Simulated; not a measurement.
# Gd6N2Sb2, r2SCAN: a self-consistent calculation at fixed positions

Program: an electronic-structure code (development build), plane waves with its own PAW datasets. The cell is disordered. It was generated, and needn't be a real material.

## Input

Lengths are in Å, energies in eV and positions fractional. Keys for the starting density, mixing and convergence are left out.

```yaml
crystal:
  lattice:
    - [6.493127, 0.96124, 0.731219]
    - [1.265482, 6.553245, -0.756451]
    - [0.007796, -0.319869, 6.07728]
  atoms:
    - { symbol: Gd, position: [0.052389, 0.638246, 0.728039] }
    - { symbol: Gd, position: [0.25226, 0.203706, 0.91646] }
    - { symbol: Gd, position: [0.906638, 0.035772, 0.476821] }
    - { symbol: Gd, position: [0.471263, 0.347519, 0.341966] }
    - { symbol: Gd, position: [0.538977, 0.804431, 0.51386] }
    - { symbol: Gd, position: [0.643503, 0.486088, 0.883809] }
    - { symbol: "N", position: [0.162106, 0.247825, 0.524547] }
    - { symbol: "N", position: [0.040235, 0.635594, 0.146903] }
    - { symbol: Sb, position: [0.869436, 0.075617, 0.006614] }
    - { symbol: Sb, position: [0.908218, 0.419039, 0.307186] }
kpoints:
  mp_grid: { grid: [3, 3, 3], shift: [0.5, 0.0, 0.0] }
magnetization:
  spin_polarized: false
scf:
  occupations: { method: fermi_dirac }
  lower_state_search: standard
hamiltonian:
  pseudopotentials: { kind: paw }
  xc: r2scan
basis:
  ecutwfc: 500
```

## Result

- Free energy: -69798.0035 eV per cell, -6979.8003 eV per atom (its zero depends on the PAW datasets)
- Energy extrapolated to zero smearing: -69797.7356 eV per cell
- Valence electrons: 148
- k-points at the start of the run: 14
- Spin: not polarised

Electrons near each atom are the smooth valence density's integral over a sphere (radii in Å: Gd 1.40, N 1.02, Sb 1.40). The spheres may overlap, only waves up to 11 Å⁻¹ are summed, and the values aren't ionic charges.

| Atom | Electrons |
|---|---|
| Gd 1 | 15.98 |
| Gd 2 | 15.97 |
| Gd 3 | 15.99 |
| Gd 4 | 16.01 |
| Gd 5 | 15.94 |
| Gd 6 | 15.94 |
| N 7 | 4.68 |
| N 8 | 4.55 |
| Sb 9 | 13.44 |
| Sb 10 | 13.40 |

Long-wave Fourier components of the smooth valence density, as its integral over the cell times exp(-iG·r), in electrons:

| h k l | d, Å | Re | Im |
|---|---|---|---|
| 0 1 0 | 6.236 | -12.4 | -19.4 |
| 1 0 0 | 6.182 | 14.2 | 12.8 |
| 0 0 1 | 5.920 | -9.66 | 3.88 |
| 1 1 0 | 5.396 | 2.66 | 0.27 |
| 0 1 -1 | 4.824 | 9.65 | -15.4 |
| 1 0 1 | 4.682 | 15.1 | -0.30 |
| 1 1 -1 | 4.059 | 1.25 | 6.40 |
| 1 0 -1 | 3.960 | -2.67 | -6.11 |
| 1 1 1 | 3.921 | 4.96 | -6.99 |
| 0 1 1 | 3.907 | -21.3 | -12.9 |
| 1 -1 0 | 3.795 | 17.0 | 1.33 |
| 1 -1 1 | 3.590 | 11.0 | -15.0 |
| 1 2 0 | 3.263 | 9.54 | -2.17 |
| 2 1 0 | 3.239 | 10.7 | 43.3 |

This state isn't known to be the ground state.
